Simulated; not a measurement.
# Nd2Ce2Se6, r2SCAN: a self-consistent calculation at fixed positions

Program: an electronic-structure code (development build), plane waves with its own PAW datasets. The cell is a known structure type with other elements put in, at an estimated volume. It was generated, and needn't be a real material.

## Input

Lengths are in Å, energies in eV and positions fractional. Keys for the starting density, mixing and convergence are left out.

```yaml
crystal:
  lattice:
    - [4.088246, 0.0, 0.0]
    - [2.044123, -6.653148, 0.0]
    - [0.0, 0.0, -10.089409]
  atoms:
    - { symbol: Nd, position: [0.74841, 0.50318, 0.75] }
    - { symbol: Nd, position: [0.25159, 0.49682, 0.25] }
    - { symbol: Ce, position: [0.0, 0.0, 0.0] }
    - { symbol: Ce, position: [0.0, 0.0, 0.5] }
    - { symbol: Se, position: [0.35586, 0.28828, 0.93729] }
    - { symbol: Se, position: [0.64414, 0.71172, 0.43729] }
    - { symbol: Se, position: [0.64414, 0.71172, 0.06271] }
    - { symbol: Se, position: [0.35586, 0.28828, 0.56271] }
    - { symbol: Se, position: [0.08739, 0.82522, 0.75] }
    - { symbol: Se, position: [0.91261, 0.17478, 0.25] }
kpoints:
  mp_grid: { grid: [5, 3, 2], shift: [0.0, 0.5, 0.5] }
magnetization:
  spin_polarized: false
scf:
  occupations: { method: fermi_dirac }
  lower_state_search: standard
hamiltonian:
  pseudopotentials: { kind: paw }
  xc: r2scan
total_charge: 1
basis:
  ecutwfc: 500
```

## Result

- Free energy: -60764.2997 eV per cell, -6076.4300 eV per atom (its zero depends on the PAW datasets)
- Energy extrapolated to zero smearing: -60763.7757 eV per cell
- Valence electrons: 147
- k-points at the start of the run: 8
- Spin: not polarised

Electrons near each atom are the smooth valence density's integral over a sphere (radii in Å: Nd 1.40, Ce 1.40, Se 1.40). The spheres may overlap, only waves up to 11 Å⁻¹ are summed, and the values aren't ionic charges.

| Atom | Electrons |
|---|---|
| Nd 1 | 11.36 |
| Nd 2 | 11.36 |
| Ce 3 | 9.24 |
| Ce 4 | 9.24 |
| Se 5 | 15.09 |
| Se 6 | 15.09 |
| Se 7 | 15.09 |
| Se 8 | 15.09 |
| Se 9 | 15.18 |
| Se 10 | 15.18 |

Long-wave Fourier components of the smooth valence density, as its integral over the cell times exp(-iG·r), in electrons:

| h k l | d, Å | Re | Im |
|---|---|---|---|
| 0 1 0 | 6.653 | -4.63 | 0.00 |
| 0 1 1 | 5.554 | -4.56 | 0.00 |
| 0 1 -1 | 5.554 | 4.56 | 0.00 |
| 0 0 2 | 5.045 | 7.27 | 0.00 |
| 0 1 2 | 4.020 | 10.4 | 0.00 |
| 0 1 -2 | 4.020 | 10.4 | 0.00 |
| 1 0 0 | 3.908 | 2.95 | 0.00 |
| 1 1 0 | 3.908 | 2.95 | 0.00 |
| 1 0 1 | 3.644 | 11.6 | 0.00 |
| 1 0 -1 | 3.644 | -11.6 | 0.00 |
| 1 1 1 | 3.644 | -11.6 | 0.00 |
| 1 1 -1 | 3.644 | 11.6 | 0.00 |
| 0 2 0 | 3.327 | -29.8 | 0.00 |
| 0 2 1 | 3.159 | -25.8 | 0.00 |

This state isn't known to be the ground state.
